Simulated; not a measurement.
# Ir4Ce2Sn4, PBE: a self-consistent calculation at fixed positions

Program: an electronic-structure code (development build), plane waves with its own PAW datasets. The cell matches entry 1528056 of the Crystallography Open Database, at 0.988 times its volume per atom.

## Input

Lengths are in Å, energies in eV and positions fractional. Keys for the starting density, mixing and convergence are left out.

```yaml
crystal:
  lattice:
    - [4.481056, 0.0, 0.0]
    - [0.0, 4.481056, 0.0]
    - [0.0, 0.0, 10.003941]
  atoms:
    - { symbol: Ir, position: [0.0, 0.5, 0.6391] }
    - { symbol: Ir, position: [0.5, 0.0, 0.3609] }
    - { symbol: Ce, position: [0.0, 0.5, 0.2434] }
    - { symbol: Ce, position: [0.5, 0.0, 0.7566] }
    - { symbol: Sn, position: [0.0, 0.0, 0.5] }
    - { symbol: Sn, position: [0.5, 0.5, 0.5] }
    - { symbol: Ir, position: [0.0, 0.0, 0.0] }
    - { symbol: Ir, position: [0.5, 0.5, 0.0] }
    - { symbol: Sn, position: [0.0, 0.5, 0.894] }
    - { symbol: Sn, position: [0.5, 0.0, 0.106] }
kpoints:
  mp_grid: { grid: [4, 4, 2], shift: [0.5, 0.5, 0.5] }
magnetization:
  spin_polarized: false
scf:
  occupations: { method: fermi_dirac, width: 0.0215 }
  lower_state_search: "off"
hamiltonian:
  pseudopotentials: { kind: paw }
  xc: pbe
basis:
  ecutwfc: 420
```

## Result

- Free energy: -84992.3280 eV per cell, -8499.2328 eV per atom (its zero depends on the PAW datasets)
- Energy extrapolated to zero smearing: -84992.3174 eV per cell
- Valence electrons: 148
- k-points at the start of the run: 3
- Spin: not polarised

Electrons near each atom are the smooth valence density's integral over a sphere (radii in Å: Ir 1.40, Ce 1.40, Sn 1.40). The spheres may overlap, only waves up to 11 Å⁻¹ are summed, and the values aren't ionic charges.

| Atom | Electrons |
|---|---|
| Ir 1 | 16.19 |
| Ir 2 | 16.19 |
| Ce 3 | 9.27 |
| Ce 4 | 9.27 |
| Sn 5 | 12.58 |
| Sn 6 | 12.58 |
| Ir 7 | 16.35 |
| Ir 8 | 16.35 |
| Sn 9 | 12.98 |
| Sn 10 | 12.98 |

Long-wave Fourier components of the smooth valence density, as its integral over the cell times exp(-iG·r), in electrons:

| h k l | d, Å | Re | Im |
|---|---|---|---|
| 0 0 1 | 10.004 | 6.83 | 0.00 |
| 0 0 2 | 5.002 | 34.2 | 0.00 |
| 0 1 1 | 4.090 | 0.00 | -18.3 |
| 0 1 -1 | 4.090 | 0.00 | 18.3 |
| 1 0 1 | 4.090 | 0.00 | 18.3 |
| 1 0 -1 | 4.090 | 0.00 | -18.3 |
| 0 1 2 | 3.338 | 0.00 | 5.31 |
| 0 1 -2 | 3.338 | 0.00 | -5.31 |
| 1 0 2 | 3.338 | 0.00 | -5.31 |
| 1 0 -2 | 3.338 | 0.00 | 5.31 |
| 0 0 3 | 3.335 | 14.7 | 0.00 |
| 1 1 0 | 3.169 | -9.77 | 0.00 |
| 1 -1 0 | 3.169 | -9.77 | 0.00 |
| 1 1 1 | 3.021 | 3.37 | 0.00 |

This state isn't known to be the ground state.
